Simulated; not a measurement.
# GeSiF6, PBE: a self-consistent calculation at fixed positions

Program: an electronic-structure code (development build), plane waves with its own PAW datasets. The cell is a known structure type with other elements put in, then strained and with its atoms displaced. It was generated, and needn't be a real material.

## Input

Lengths are in Å, energies in eV and positions fractional. Keys for the starting density, mixing and convergence are left out.

```yaml
crystal:
  lattice:
    - [4.580182, -0.019362, -0.009277]
    - [-0.658198, 4.538238, 0.006199]
    - [-0.644981, -0.727854, 4.423542]
  atoms:
    - { symbol: Ge, position: [0.978809, 0.975346, 0.973575] }
    - { symbol: Si, position: [0.480188, 0.481835, 0.50601] }
    - { symbol: F, position: [0.738489, 0.760093, 0.096559] }
    - { symbol: F, position: [0.076538, 0.769455, 0.745579] }
    - { symbol: F, position: [0.743536, 0.085847, 0.725654] }
    - { symbol: F, position: [0.253985, 0.246007, 0.892568] }
    - { symbol: F, position: [0.232616, 0.92685, 0.244046] }
    - { symbol: F, position: [0.917685, 0.268553, 0.304967] }
kpoints:
  mp_grid: { grid: [4, 4, 4], shift: [0.5, 0.5, 0.5] }
magnetization:
  spin_polarized: false
scf:
  occupations: { method: cold, width: 0.0105 }
  lower_state_search: "off"
hamiltonian:
  pseudopotentials: { kind: paw }
  xc: pbe
basis:
  ecutwfc: 420
```

## Result

- Free energy: -9775.1865 eV per cell, -1221.8983 eV per atom (its zero depends on the PAW datasets)
- Energy extrapolated to zero smearing: -9775.1865 eV per cell
- Valence electrons: 60
- k-points at the start of the run: 32
- Spin: not polarised

Electrons near each atom are the smooth valence density's integral over a sphere (radii in Å: Ge 1.40, Si 1.40, F 0.96). The spheres may overlap, only waves up to 11 Å⁻¹ are summed, and the values aren't ionic charges.

| Atom | Electrons |
|---|---|
| Ge 1 | 19.28 |
| Si 2 | 2.17 |
| F 3 | 6.92 |
| F 4 | 7.08 |
| F 5 | 6.88 |
| F 6 | 6.79 |
| F 7 | 6.89 |
| F 8 | 6.70 |

Long-wave Fourier components of the smooth valence density, as its integral over the cell times exp(-iG·r), in electrons:

| h k l | d, Å | Re | Im |
|---|---|---|---|
| 0 1 0 | 4.476 | 21.0 | 1.05 |
| 1 0 0 | 4.466 | 20.3 | 1.48 |
| 0 0 1 | 4.423 | 16.3 | 2.51 |
| 1 -1 0 | 3.472 | 12.2 | -1.07 |
| 1 0 -1 | 3.444 | 8.07 | -1.61 |
| 0 1 -1 | 3.437 | 9.98 | 1.67 |
| 1 1 0 | 2.922 | 9.49 | 2.42 |
| 0 1 1 | 2.918 | 10.8 | 6.28 |
| 1 0 1 | 2.909 | 8.25 | 0.86 |
| 1 -1 -1 | 2.737 | 17.8 | -3.88 |
| 1 -1 1 | 2.725 | 18.2 | -0.10 |
| 1 1 -1 | 2.722 | 16.7 | 1.16 |
| 0 2 0 | 2.238 | -4.88 | 4.61 |
| 2 0 0 | 2.233 | -4.92 | 0.52 |

This state isn't known to be the ground state.
